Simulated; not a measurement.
# Te4Au2I2, PBE: a self-consistent calculation at fixed positions

Program: an electronic-structure code (development build), plane waves with its own PAW datasets. The cell matches entry 1510184 of the Crystallography Open Database, at 1.032 times its volume per atom.

## Input

Lengths are in Å, energies in eV and positions fractional. Keys for the starting density, mixing and convergence are left out.

```yaml
crystal:
  lattice:
    - [4.098187, 0.0, 0.0]
    - [0.0, 12.709835, 0.0]
    - [0.0, 0.0, 4.790312]
  atoms:
    - { symbol: Te, position: [0.5, 0.08158, 0.19745] }
    - { symbol: Te, position: [0.5, 0.41842, 0.19745] }
    - { symbol: Te, position: [0.5, 0.91842, 0.80255] }
    - { symbol: Te, position: [0.5, 0.58158, 0.80255] }
    - { symbol: Au, position: [0.0, 0.0, 0.5] }
    - { symbol: Au, position: [0.0, 0.5, 0.5] }
    - { symbol: I, position: [0.0, 0.25, 0.73103] }
    - { symbol: I, position: [0.0, 0.75, 0.26897] }
kpoints:
  mp_grid: { grid: [5, 2, 4], shift: [0.0, 0.5, 0.0] }
magnetization:
  spin_polarized: false
scf:
  occupations: { method: fermi_dirac }
  lower_state_search: "off"
hamiltonian:
  pseudopotentials: { kind: paw }
  xc: pbe
basis:
  ecutwfc: 420
```

## Result

- Free energy: -69245.1282 eV per cell, -8655.6410 eV per atom (its zero depends on the PAW datasets)
- Energy extrapolated to zero smearing: -69245.1012 eV per cell
- Valence electrons: 136
- k-points at the start of the run: 9
- Spin: not polarised

Electrons near each atom are the smooth valence density's integral over a sphere (radii in Å: Te 1.40, Au 1.40, I 1.40). The spheres may overlap, only waves up to 11 Å⁻¹ are summed, and the values aren't ionic charges.

| Atom | Electrons |
|---|---|
| Te 1 | 14.01 |
| Te 2 | 14.01 |
| Te 3 | 14.01 |
| Te 4 | 14.01 |
| Au 5 | 17.89 |
| Au 6 | 17.89 |
| I 7 | 15.04 |
| I 8 | 15.04 |

Long-wave Fourier components of the smooth valence density, as its integral over the cell times exp(-iG·r), in electrons:

| h k l | d, Å | Re | Im |
|---|---|---|---|
| 0 2 0 | 6.355 | 32.5 | 0.00 |
| 0 0 1 | 4.790 | -17.9 | 0.00 |
| 0 1 1 | 4.482 | 3.73 | 0.00 |
| 0 1 -1 | 4.482 | -3.73 | 0.00 |
| 1 0 0 | 4.098 | 7.80 | 0.00 |
| 0 2 1 | 3.825 | -17.5 | 0.00 |
| 0 2 -1 | 3.825 | -17.5 | 0.00 |
| 1 2 0 | 3.444 | -18.1 | 0.00 |
| 1 -2 0 | 3.444 | -18.1 | 0.00 |
| 0 4 0 | 3.178 | 27.9 | 0.00 |
| 0 3 1 | 3.174 | -58.0 | 0.00 |
| 0 3 -1 | 3.174 | 58.0 | 0.00 |
| 1 0 1 | 3.114 | -39.2 | 0.00 |
| 1 0 -1 | 3.114 | -39.2 | 0.00 |

This state isn't known to be the ground state.
